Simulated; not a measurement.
# TiCl2, PBE: a self-consistent calculation at fixed positions

Program: an electronic-structure code (development build), plane waves with its own PAW datasets. The cell is strained, with displaced atoms. It was generated, and needn't be a real material.

## Input

Lengths are in Å, energies in eV and positions fractional. Keys for the starting density, mixing and convergence are left out.

```yaml
crystal:
  lattice:
    - [3.546886, -0.007189, -0.021062]
    - [-1.779669, 3.004914, 0.005171]
    - [-0.034749, -0.010211, 5.772006]
  atoms:
    - { symbol: Ti, position: [0.04743, 0.977028, 0.935497] }
    - { symbol: Cl, position: [0.363234, 0.660092, 0.291144] }
    - { symbol: Cl, position: [0.601685, 0.297947, 0.751078] }
kpoints:
  mp_grid: { grid: [6, 6, 3], shift: [0.5, 0.5, 0.0] }
magnetization:
  spin_polarized: false
scf:
  occupations: { method: fermi_dirac, width: 0.1216 }
  lower_state_search: "off"
hamiltonian:
  pseudopotentials: { kind: paw }
  xc: pbe
basis:
  ecutwfc: 420
```

## Result

- Free energy: -4660.9450 eV per cell, -1553.6483 eV per atom (its zero depends on the PAW datasets)
- Energy extrapolated to zero smearing: -4660.8664 eV per cell
- Valence electrons: 26
- k-points at the start of the run: 54
- Spin: not polarised

Electrons near each atom are the smooth valence density's integral over a sphere (radii in Å: Ti 1.40, Cl 1.28). The spheres may overlap, only waves up to 11 Å⁻¹ are summed, and the values aren't ionic charges.

| Atom | Electrons |
|---|---|
| Ti 1 | 11.21 |
| Cl 2 | 6.16 |
| Cl 3 | 6.55 |

Long-wave Fourier components of the smooth valence density, as its integral over the cell times exp(-iG·r), in electrons:

| h k l | d, Å | Re | Im |
|---|---|---|---|
| 0 0 1 | 5.772 | 7.85 | 4.07 |
| 1 -1 0 | 3.059 | 4.44 | -3.11 |
| 1 0 0 | 3.048 | 1.85 | -2.82 |
| 0 1 0 | 3.001 | 4.28 | 0.68 |
| 0 0 2 | 2.886 | -1.38 | 7.03 |
| 1 -1 -1 | 2.712 | -0.98 | -5.70 |
| 1 0 -1 | 2.709 | 9.42 | -3.30 |
| 1 -1 1 | 2.693 | 12.4 | -1.11 |
| 1 0 1 | 2.682 | 3.21 | 0.75 |
| 0 1 -1 | 2.667 | 1.61 | -3.03 |
| 0 1 1 | 2.659 | 11.1 | 3.46 |
| 1 0 -2 | 2.108 | 4.05 | -4.01 |
| 1 -1 -2 | 2.108 | 3.22 | -4.50 |
| 1 -1 2 | 2.090 | 5.15 | 1.90 |

This state isn't known to be the ground state.
